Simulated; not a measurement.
# Sb2I2S, a composed functional: a self-consistent calculation at fixed positions

Program: an electronic-structure code (development build), plane waves with its own PAW datasets. The cell is a known structure type with other elements put in, at an estimated volume. It was generated, and needn't be a real material.

## Input

Lengths are in Å, energies in eV and positions fractional. Keys for the starting density, mixing and convergence are left out.

```yaml
crystal:
  lattice:
    - [2.164897, 3.749708, 0.0]
    - [-2.164897, 3.749708, 0.0]
    - [0.0, -2.499805, 10.316863]
  atoms:
    - { symbol: Sb, position: [0.3942, 0.3942, 0.1826] }
    - { symbol: Sb, position: [0.6058, 0.6058, 0.8174] }
    - { symbol: I, position: [0.7854, 0.7854, 0.3562] }
    - { symbol: I, position: [0.2146, 0.2146, 0.6438] }
    - { symbol: S, position: [0.0, 0.0, 0.0] }
kpoints:
  mp_grid: { grid: [5, 5, 2], shift: [0.5, 0.5, 0.5] }
magnetization:
  spin_polarized: false
scf:
  occupations: { method: fermi_dirac }
  lower_state_search: "off"
hamiltonian:
  pseudopotentials: { kind: paw }
  xc: { exchange: { b88: 0.64, pbe: 0.36 }, correlation: lda }
basis:
  ecutwfc: 420
```

## Result

- Free energy: -29207.2806 eV per cell, -5841.4561 eV per atom (its zero depends on the PAW datasets)
- Energy extrapolated to zero smearing: -29207.1989 eV per cell
- Valence electrons: 70
- k-points at the start of the run: 15
- Spin: not polarised

Electrons near each atom are the smooth valence density's integral over a sphere (radii in Å: Sb 1.40, I 1.40, S 1.32). The spheres may overlap, only waves up to 11 Å⁻¹ are summed, and the values aren't ionic charges.

| Atom | Electrons |
|---|---|
| Sb 1 | 12.84 |
| Sb 2 | 12.84 |
| I 3 | 15.10 |
| I 4 | 15.10 |
| S 5 | 5.08 |

Long-wave Fourier components of the smooth valence density, as its integral over the cell times exp(-iG·r), in electrons:

| h k l | d, Å | Re | Im |
|---|---|---|---|
| 0 0 1 | 10.317 | -2.70 | 0.00 |
| 0 0 2 | 5.158 | -17.9 | 0.00 |
| 1 0 0 | 3.723 | -7.37 | 0.00 |
| 0 1 0 | 3.723 | -7.37 | 0.00 |
| 1 1 -1 | 3.723 | -7.38 | 0.00 |
| 0 1 -1 | 3.644 | -12.9 | 0.00 |
| 1 0 -1 | 3.644 | -12.9 | 0.00 |
| 1 1 0 | 3.644 | -12.9 | 0.00 |
| 0 0 3 | 3.439 | 5.09 | 0.00 |
| 1 0 1 | 3.374 | 0.10 | 0.00 |
| 0 1 1 | 3.374 | 0.10 | 0.00 |
| 1 1 -2 | 3.374 | 0.10 | 0.00 |
| 0 1 -2 | 3.207 | 40.4 | 0.00 |
| 1 0 -2 | 3.207 | 40.4 | 0.00 |

This state isn't known to be the ground state.
